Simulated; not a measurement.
# RbCd4As3, PBE: a self-consistent calculation at fixed positions

Program: an electronic-structure code (development build), plane waves with its own PAW datasets. The cell is strained, with displaced atoms. It was generated, and needn't be a real material.

## Input

Lengths are in Å, energies in eV and positions fractional. Keys for the starting density, mixing and convergence are left out.

```yaml
crystal:
  lattice:
    - [4.303049, 0.085471, 0.050216]
    - [-2.077504, 3.688051, -0.094658]
    - [-1.988661, 0.979857, 12.106756]
  atoms:
    - { symbol: Rb, position: [0.511909, 0.519492, 0.50771] }
    - { symbol: Cd, position: [0.088626, 0.936226, 0.252422] }
    - { symbol: Cd, position: [0.937114, 0.09067, 0.741578] }
    - { symbol: Cd, position: [0.323412, 0.681805, 0.904283] }
    - { symbol: Cd, position: [0.714416, 0.287729, 0.092509] }
    - { symbol: As, position: [0.228695, 0.759012, 0.694893] }
    - { symbol: As, position: [0.769688, 0.214196, 0.307133] }
    - { symbol: As, position: [0.993936, 0.981502, 0.998645] }
kpoints:
  mp_grid: { grid: [5, 5, 2], shift: [0.5, 0.0, 0.0] }
magnetization:
  spin_polarized: false
scf:
  occupations: { method: fermi_dirac }
  lower_state_search: "off"
hamiltonian:
  pseudopotentials: { kind: paw }
  xc: pbe
basis:
  ecutwfc: 420
```

## Result

- Free energy: -50854.4801 eV per cell, -6356.8100 eV per atom (its zero depends on the PAW datasets)
- Energy extrapolated to zero smearing: -50854.4748 eV per cell
- Valence electrons: 134
- k-points at the start of the run: 26
- Spin: not polarised

Electrons near each atom are the smooth valence density's integral over a sphere (radii in Å: Rb 1.40, Cd 1.40, As 1.40). The spheres may overlap, only waves up to 11 Å⁻¹ are summed, and the values aren't ionic charges.

| Atom | Electrons |
|---|---|
| Rb 1 | 7.49 |
| Cd 2 | 18.91 |
| Cd 3 | 18.93 |
| Cd 4 | 18.82 |
| Cd 5 | 18.82 |
| As 6 | 14.32 |
| As 7 | 14.26 |
| As 8 | 14.18 |

Long-wave Fourier components of the smooth valence density, as its integral over the cell times exp(-iG·r), in electrons:

| h k l | d, Å | Re | Im |
|---|---|---|---|
| 0 0 1 | 12.146 | 27.0 | 0.88 |
| 0 0 2 | 6.073 | -22.2 | -1.26 |
| 0 0 3 | 4.049 | 24.0 | 0.73 |
| 1 0 0 | 3.772 | 26.0 | -0.12 |
| 0 1 0 | 3.721 | 26.2 | -0.95 |
| 1 0 -1 | 3.710 | -16.9 | 1.79 |
| 1 -1 -1 | 3.629 | 23.2 | 0.05 |
| 0 1 1 | 3.624 | -16.5 | -4.58 |
| 1 -1 0 | 3.617 | -11.1 | 6.14 |
| 1 0 1 | 3.503 | 28.6 | -0.01 |
| 0 1 -1 | 3.495 | 28.4 | 4.73 |
| 1 0 -2 | 3.360 | -36.9 | 7.46 |
| 1 -1 -2 | 3.352 | 24.9 | -2.93 |
| 1 -1 1 | 3.324 | -33.4 | 3.44 |

This state isn't known to be the ground state.
